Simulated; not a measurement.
# As2F2Nb2, a composed functional: a self-consistent calculation at fixed positions

Program: an electronic-structure code (development build), plane waves with its own PAW datasets. The cell is a known structure type with other elements put in, at an estimated volume. It was generated, and needn't be a real material.

## Input

Lengths are in Å, energies in eV and positions fractional. Keys for the starting density, mixing and convergence are left out.

```yaml
crystal:
  lattice:
    - [3.39345642, 0.0, 0.0]
    - [0.0, 3.39345642, 0.0]
    - [0.0, 0.0, 7.67892503]
  atoms:
    - { symbol: As, position: [0.25, 0.25, 0.6117] }
    - { symbol: As, position: [0.75, 0.75, 0.3883] }
    - { symbol: F, position: [0.75, 0.25, 0.0] }
    - { symbol: F, position: [0.25, 0.75, 0.0] }
    - { symbol: Nb, position: [0.25, 0.25, 0.2558] }
    - { symbol: Nb, position: [0.75, 0.75, 0.7442] }
kpoints:
  mp_grid: { grid: [5, 5, 3], shift: [0.0, 0.0, 0.0] }
magnetization:
  spin_polarized: false
scf:
  occupations: { method: fermi_dirac }
  lower_state_search: "off"
hamiltonian:
  pseudopotentials: { kind: paw }
  xc: { exchange: b88, correlation: none }
basis:
  ecutwfc: 420
```

## Result

- Free energy: -20266.6162 eV per cell, -3377.7694 eV per atom (its zero depends on the PAW datasets)
- Energy extrapolated to zero smearing: -20266.5382 eV per cell
- Valence electrons: 70
- k-points at the start of the run: 12
- Spin: not polarised

Electrons near each atom are the smooth valence density's integral over a sphere (radii in Å: As 1.40, F 0.96, Nb 1.40). The spheres may overlap, only waves up to 11 Å⁻¹ are summed, and the values aren't ionic charges.

| Atom | Electrons |
|---|---|
| As 1 | 14.50 |
| As 2 | 14.50 |
| F 3 | 6.66 |
| F 4 | 6.66 |
| Nb 5 | 11.25 |
| Nb 6 | 11.25 |

Long-wave Fourier components of the smooth valence density, as its integral over the cell times exp(-iG·r), in electrons:

| h k l | d, Å | Re | Im |
|---|---|---|---|
| 0 0 1 | 7.679 | -8.65 | 0.00 |
| 0 0 2 | 3.840 | -0.84 | 0.00 |
| 0 1 1 | 3.104 | -0.61 | 0.00 |
| 0 1 -1 | 3.104 | 0.61 | 0.00 |
| 1 0 1 | 3.104 | -0.61 | 0.00 |
| 1 0 -1 | 3.104 | 0.61 | 0.00 |
| 0 0 3 | 2.560 | 21.0 | 0.00 |
| 0 1 2 | 2.543 | -16.6 | 0.00 |
| 0 1 -2 | 2.543 | 16.6 | 0.00 |
| 1 0 2 | 2.543 | -16.6 | 0.00 |
| 1 0 -2 | 2.543 | 16.6 | 0.00 |
| 1 1 0 | 2.400 | -17.7 | 0.00 |
| 1 -1 0 | 2.400 | 17.7 | 0.00 |
| 1 1 1 | 2.290 | 22.0 | 0.00 |

This state isn't known to be the ground state.
